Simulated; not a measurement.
# Zr, PBE: a self-consistent calculation at fixed positions

Program: an electronic-structure code (development build), plane waves with its own PAW datasets. The system is an isolated atom, molecule or cluster in a periodic box.

## Input

Lengths are in Å, energies in eV and positions fractional. Keys for the starting density, mixing and convergence are left out.

```yaml
crystal:
  lattice:
    - [8.54208, 0.0, 0.0]
    - [0.0, 7.394784, 0.0]
    - [0.0, 0.0, 8.679479]
  atoms:
    - { symbol: Zr, position: [0.397124, 0.857081, 0.403324] }
kpoints:
  mp_grid: { grid: [1, 1, 1], shift: [0.0, 0.0, 0.0] }
magnetization:
  spin_polarized: false
scf:
  occupations: { method: fermi_dirac }
  lower_state_search: "off"
hamiltonian:
  pseudopotentials: { kind: paw }
  xc: pbe
basis:
  ecutwfc: 420
```

## Result

- Free energy: -4177.2020 eV per cell, -4177.2020 eV per atom (its zero depends on the PAW datasets)
- Energy extrapolated to zero smearing: -4176.9550 eV per cell
- Valence electrons: 12
- k-points at the start of the run: 1
- Spin: not polarised

Electrons near each atom are the smooth valence density's integral over a sphere (radii in Å: Zr 1.40). The spheres may overlap, only waves up to 11 Å⁻¹ are summed, and the values aren't ionic charges.

| Atom | Electrons |
|---|---|
| Zr 1 | 9.66 |

Long-wave Fourier components of the smooth valence density, as its integral over the cell times exp(-iG·r), in electrons:

| h k l | d, Å | Re | Im |
|---|---|---|---|
| 0 0 1 | 8.680 | -8.75 | -6.08 |
| 1 0 0 | 8.542 | -8.48 | -6.40 |
| 0 1 0 | 7.395 | 6.35 | 7.97 |
| 1 0 1 | 6.088 | 2.98 | 9.10 |
| 1 0 -1 | 6.088 | 9.57 | 0.37 |
| 0 1 1 | 5.629 | -0.60 | -9.21 |
| 0 1 -1 | 5.629 | -8.84 | -2.64 |
| 1 1 0 | 5.591 | -0.24 | -9.20 |
| 1 -1 0 | 5.591 | -8.91 | 2.29 |
| 1 1 1 | 4.700 | -4.62 | 7.04 |
| 1 1 -1 | 4.700 | 4.98 | 6.78 |
| 1 -1 1 | 4.700 | 7.89 | 2.93 |
| 1 -1 -1 | 4.700 | 5.50 | -6.37 |
| 0 0 2 | 4.340 | 2.81 | 7.56 |

This state isn't known to be the ground state.
